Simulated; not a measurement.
# Cl6Si2, r2SCAN: a self-consistent calculation at fixed positions

Program: an electronic-structure code (development build), plane waves with its own PAW datasets. The cell is a known structure type with other elements put in, then strained and with its atoms displaced. It was generated, and needn't be a real material.

## Input

Lengths are in Å, energies in eV and positions fractional. Keys for the starting density, mixing and convergence are left out.

```yaml
crystal:
  lattice:
    - [-0.210241, 6.563085, -0.045798]
    - [5.746697, -3.464764, 0.048155]
    - [-1.886801, 3.376874, -5.523183]
  atoms:
    - { symbol: Cl, position: [0.733258, 0.998213, 0.000573] }
    - { symbol: Cl, position: [0.270914, 0.998769, 0.996148] }
    - { symbol: Cl, position: [0.307113, 0.183529, 0.566784] }
    - { symbol: Cl, position: [0.694313, 0.834313, 0.449924] }
    - { symbol: Cl, position: [0.180861, 0.560453, 0.196978] }
    - { symbol: Cl, position: [0.82237, 0.440201, 0.794171] }
    - { symbol: Si, position: [0.337591, 0.91264, 0.229023] }
    - { symbol: Si, position: [0.655539, 0.08629, 0.766733] }
kpoints:
  mp_grid: { grid: [4, 4, 4], shift: [0.0, 0.0, 0.5] }
magnetization:
  spin_polarized: false
scf:
  occupations: { method: gaussian, width: 0.1763 }
  lower_state_search: "off"
hamiltonian:
  pseudopotentials: { kind: paw }
  xc: r2scan
basis:
  ecutwfc: 500
```

## Result

- Free energy: -7783.4606 eV per cell, -972.9326 eV per atom (its zero depends on the PAW datasets)
- Energy extrapolated to zero smearing: -7783.4199 eV per cell
- Valence electrons: 50
- k-points at the start of the run: 32
- Spin: not polarised

Electrons near each atom are the smooth valence density's integral over a sphere (radii in Å: Cl 1.28, Si 1.40). The spheres may overlap, only waves up to 11 Å⁻¹ are summed, and the values aren't ionic charges.

| Atom | Electrons |
|---|---|
| Cl 1 | 6.38 |
| Cl 2 | 6.42 |
| Cl 3 | 6.30 |
| Cl 4 | 6.38 |
| Cl 5 | 6.38 |
| Cl 6 | 6.36 |
| Si 7 | 4.31 |
| Si 8 | 4.52 |

Long-wave Fourier components of the smooth valence density, as its integral over the cell times exp(-iG·r), in electrons:

| h k l | d, Å | Re | Im |
|---|---|---|---|
| 1 -1 1 | 5.504 | -3.26 | 0.11 |
| 0 0 1 | 5.492 | 4.71 | 0.80 |
| 0 1 0 | 5.353 | 10.1 | -0.20 |
| 1 0 0 | 5.198 | -3.06 | -0.13 |
| 1 -1 0 | 4.748 | -5.84 | 0.35 |
| 1 0 1 | 4.620 | -5.79 | -0.64 |
| 0 1 -1 | 4.619 | -5.74 | 0.26 |
| 1 -1 2 | 3.372 | 9.34 | 0.49 |
| 1 -2 1 | 3.353 | -9.32 | -0.43 |
| 0 1 1 | 3.347 | 9.29 | 0.34 |
| 2 -1 1 | 3.276 | 10.4 | 0.41 |
| 1 0 -1 | 3.271 | 8.43 | -0.19 |
| 1 1 0 | 3.171 | -8.82 | 0.47 |
| 1 -2 0 | 2.869 | 10.1 | 0.64 |

This state isn't known to be the ground state.
